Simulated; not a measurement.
# Cl4Se4Nb2, r2SCAN with spin-orbit coupling: a self-consistent calculation at fixed positions

Program: an electronic-structure code (development build), plane waves with its own PAW datasets. The cell matches entry 1522780 of the Crystallography Open Database, at 1.020 times its volume per atom.

## Input

Lengths are in Å, energies in eV and positions fractional. Keys for the starting density, mixing and convergence are left out.

```yaml
crystal:
  lattice:
    - [6.392736, 0.0, 0.0]
    - [-3.192019, 5.75619, 0.0]
    - [-2.661261, 1.79958, 6.566074]
  atoms:
    - { symbol: Cl, position: [0.5747, 0.3522, 0.2157] }
    - { symbol: Cl, position: [0.4253, 0.6478, 0.7843] }
    - { symbol: Se, position: [0.9165, 0.1049, 0.6679] }
    - { symbol: Se, position: [0.0835, 0.8951, 0.3321] }
    - { symbol: Cl, position: [0.1603, 0.5113, 0.2164] }
    - { symbol: Cl, position: [0.8397, 0.4887, 0.7836] }
    - { symbol: Se, position: [0.2673, 0.0465, 0.8542] }
    - { symbol: Se, position: [0.7327, 0.9535, 0.1458] }
    - { symbol: Nb, position: [0.129, 0.2601, 0.9997] }
    - { symbol: Nb, position: [0.871, 0.7399, 0.0003] }
kpoints:
  mp_grid: { grid: [4, 3, 3], shift: [0.0, 0.0, 0.0] }
magnetization:
  noncollinear: true
  spin_orbit: true
scf:
  occupations: { method: fermi_dirac }
hamiltonian:
  pseudopotentials: { kind: paw_fr }
  xc: r2scan
basis:
  ecutwfc: 500
```

## Result

- Free energy: -35359.7997 eV per cell, -3535.9800 eV per atom (its zero depends on the PAW datasets)
- Energy extrapolated to zero smearing: -35359.7987 eV per cell
- Valence electrons: 118
- k-points at the start of the run: 19
- Spin: spinor wavefunctions, with every site's spin moment under 0.01 μB

Electrons near each atom are the smooth valence density's integral over a sphere (radii in Å: Cl 1.28, Se 1.40, Nb 1.40). The spheres may overlap, only waves up to 11 Å⁻¹ are summed, and the values aren't ionic charges.

| Atom | Electrons |
|---|---|
| Cl 1 | 6.26 |
| Cl 2 | 6.26 |
| Se 3 | 15.11 |
| Se 4 | 15.11 |
| Cl 5 | 6.25 |
| Cl 6 | 6.25 |
| Se 7 | 15.14 |
| Se 8 | 15.14 |
| Nb 9 | 11.24 |
| Nb 10 | 11.24 |

Long-wave Fourier components of the smooth valence density, as the integral over the cell of the density times exp(-iG·r), in electrons:

| h k l | d, Å | Re | Im |
|---|---|---|---|
| 0 0 1 | 6.566 | 30.5 | 0.00 |
| 0 1 0 | 5.551 | 29.4 | 0.00 |
| 1 0 0 | 5.458 | 31.3 | 0.00 |
| 1 -1 -1 | 5.251 | 13.4 | 0.00 |
| 1 -1 0 | 5.022 | 24.3 | 0.00 |
| 0 1 1 | 4.930 | 13.5 | 0.00 |
| 1 0 -1 | 4.730 | -6.17 | 0.00 |
| 1 0 1 | 3.812 | 4.09 | 0.00 |
| 0 1 -1 | 3.776 | -11.3 | 0.00 |
| 1 -1 -2 | 3.552 | -32.5 | 0.00 |
| 1 -1 1 | 3.344 | 5.88 | 0.00 |
| 1 1 0 | 3.290 | 6.21 | 0.00 |
| 1 -2 -1 | 3.284 | 3.95 | 0.00 |
| 0 0 2 | 3.283 | -17.3 | 0.00 |

This state isn't known to be the ground state.
